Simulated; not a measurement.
# Br4Rb2I2Pd, PBE: a self-consistent calculation at fixed positions

Program: an electronic-structure code (development build), plane waves with its own PAW datasets. The cell is disordered. It was generated, and needn't be a real material.

## Input

Lengths are in Å, energies in eV and positions fractional. Keys for the starting density, mixing and convergence are left out.

```yaml
crystal:
  lattice:
    - [8.127285, -0.32411, 0.183806]
    - [-0.726796, 6.450564, -1.474288]
    - [-0.693856, 1.47674, 5.774239]
  atoms:
    - { symbol: Br, position: [0.880106, 0.234395, 0.486874] }
    - { symbol: Br, position: [0.005755, 0.595899, 0.193299] }
    - { symbol: Br, position: [0.266904, 0.403334, 0.502966] }
    - { symbol: Br, position: [0.520636, 0.299385, 0.202653] }
    - { symbol: Rb, position: [0.57177, 0.802533, 0.333241] }
    - { symbol: Rb, position: [0.084352, 0.121499, 0.029306] }
    - { symbol: I, position: [0.707578, 0.571545, 0.860056] }
    - { symbol: I, position: [0.642048, 0.103592, 0.828371] }
    - { symbol: Pd, position: [0.183834, 0.855863, 0.559297] }
kpoints:
  mp_grid: { grid: [3, 3, 3], shift: [0.0, 0.5, 0.5] }
magnetization:
  spin_polarized: false
scf:
  occupations: { method: fermi_dirac }
  lower_state_search: "off"
hamiltonian:
  pseudopotentials: { kind: paw }
  xc: pbe
basis:
  ecutwfc: 420
```

## Result

- Free energy: -39668.0857 eV per cell, -4407.5651 eV per atom (its zero depends on the PAW datasets)
- Energy extrapolated to zero smearing: -39667.9540 eV per cell
- Valence electrons: 98
- k-points at the start of the run: 14
- Spin: not polarised

Electrons near each atom are the smooth valence density's integral over a sphere (radii in Å: Br 1.40, Rb 1.40, I 1.40, Pd 1.40). The spheres may overlap, only waves up to 11 Å⁻¹ are summed, and the values aren't ionic charges.

| Atom | Electrons |
|---|---|
| Br 1 | 5.99 |
| Br 2 | 5.95 |
| Br 3 | 5.94 |
| Br 4 | 6.01 |
| Rb 5 | 7.46 |
| Rb 6 | 7.45 |
| I 7 | 15.01 |
| I 8 | 14.97 |
| Pd 9 | 16.89 |

Long-wave Fourier components of the smooth valence density, as its integral over the cell times exp(-iG·r), in electrons:

| h k l | d, Å | Re | Im |
|---|---|---|---|
| 1 0 0 | 8.001 | -3.45 | 9.90 |
| 0 1 0 | 6.577 | 5.20 | 0.66 |
| 0 0 1 | 5.966 | -3.00 | 11.5 |
| 1 -1 0 | 5.500 | -7.65 | -12.6 |
| 1 0 -1 | 5.027 | 5.29 | 27.9 |
| 1 1 0 | 4.744 | 8.46 | -5.39 |
| 1 0 1 | 4.571 | -17.9 | 18.6 |
| 0 1 1 | 4.470 | -5.72 | -5.09 |
| 0 1 -1 | 4.370 | -6.47 | -16.3 |
| 1 -1 -1 | 4.232 | 1.51 | 1.92 |
| 2 0 0 | 4.000 | -12.0 | -34.0 |
| 1 -1 1 | 3.880 | 17.3 | -8.19 |
| 1 1 -1 | 3.793 | -13.3 | -7.60 |
| 2 -1 0 | 3.670 | -4.45 | -6.06 |

This state isn't known to be the ground state.
